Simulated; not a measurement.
# Cr2Se2Ge2, a composed functional: a self-consistent calculation at fixed positions

Program: an electronic-structure code (development build), plane waves with its own PAW datasets. The cell is a known structure type with other elements put in, at an estimated volume. It was generated, and needn't be a real material.

## Input

Lengths are in Å, energies in eV and positions fractional. Keys for the starting density, mixing and convergence are left out.

```yaml
crystal:
  lattice:
    - [3.601182, 0.0, 0.0]
    - [0.0, 3.601182, 0.0]
    - [0.0, 0.0, 8.037069]
  atoms:
    - { symbol: Cr, position: [0.0, 0.5, 0.263], spin: 2.1 }
    - { symbol: Cr, position: [0.5, 0.0, 0.737], spin: 2.1 }
    - { symbol: Se, position: [0.0, 0.5, 0.62], spin: 0.0 }
    - { symbol: Se, position: [0.5, 0.0, 0.38], spin: 0.0 }
    - { symbol: Ge, position: [0.0, 0.0, 0.0], spin: 0.0 }
    - { symbol: Ge, position: [0.5, 0.5, 0.0], spin: 0.0 }
  symmetry: { detect: false, time_reversal: true }
kpoints:
  mp_grid: { grid: [3, 3, 1], shift: [0, 0, 0] }
magnetization:
  spin_polarized: true
scf:
  occupations: { method: cold, width: 0.0389 }
hamiltonian:
  pseudopotentials: { kind: paw }
  xc: { exchange: pbesol, correlation: pbesol, exx: { coeff: 0.056 } }
basis:
  ecutwfc: 420
```

## Result

The hybrid ran on the mesh above. Its free energy and density were then corrected to a 5×5×3 mesh, by adding the change that a PBEsol run showed between the two meshes.

- Free energy: -26068.9301 eV per cell, -4344.8217 eV per atom (its zero depends on the PAW datasets)
- Valence electrons: 88
- k-points at the start of the run: 5
- Spin: collinear
- Total spin moment of the cell: about 4.6 μB

Electrons near each atom are the smooth valence density's integral over a sphere (radii in Å: Cr 1.40, Se 1.40, Ge 1.40). The spheres may overlap, only waves up to 11 Å⁻¹ are summed, and the values aren't ionic charges. The spin moments are the program's own, from other spheres that don't overlap.

| Atom | Electrons | Spin moment, μB |
|---|---|---|
| Cr 1 | 13.04 | 2.89 |
| Cr 2 | 13.04 | 2.89 |
| Se 3 | 14.94 | -0.32 |
| Se 4 | 14.94 | -0.32 |
| Ge 5 | 13.13 | -0.12 |
| Ge 6 | 13.13 | -0.12 |

Long-wave Fourier components of the smooth valence density, as its integral over the cell times exp(-iG·r), in electrons:

| h k l | d, Å | Re | Im |
|---|---|---|---|
| 0 0 1 | 8.037 | 2.21 | 0.00 |
| 0 0 2 | 4.019 | 2.18 | 0.00 |
| 0 1 1 | 3.286 | 0.00 | 4.03 |
| 0 1 -1 | 3.286 | 0.00 | -4.03 |
| 1 0 1 | 3.286 | 0.00 | -4.03 |
| 1 0 -1 | 3.286 | 0.00 | 4.03 |
| 0 1 2 | 2.682 | 0.00 | 17.3 |
| 0 1 -2 | 2.682 | 0.00 | -17.3 |
| 1 0 2 | 2.682 | 0.00 | -17.3 |
| 1 0 -2 | 2.682 | 0.00 | 17.3 |
| 0 0 3 | 2.679 | 34.8 | 0.00 |
| 1 1 0 | 2.546 | -18.4 | 0.00 |
| 1 -1 0 | 2.546 | -18.4 | 0.00 |
| 1 1 1 | 2.428 | 31.7 | 0.00 |

This state isn't known to be the ground state.
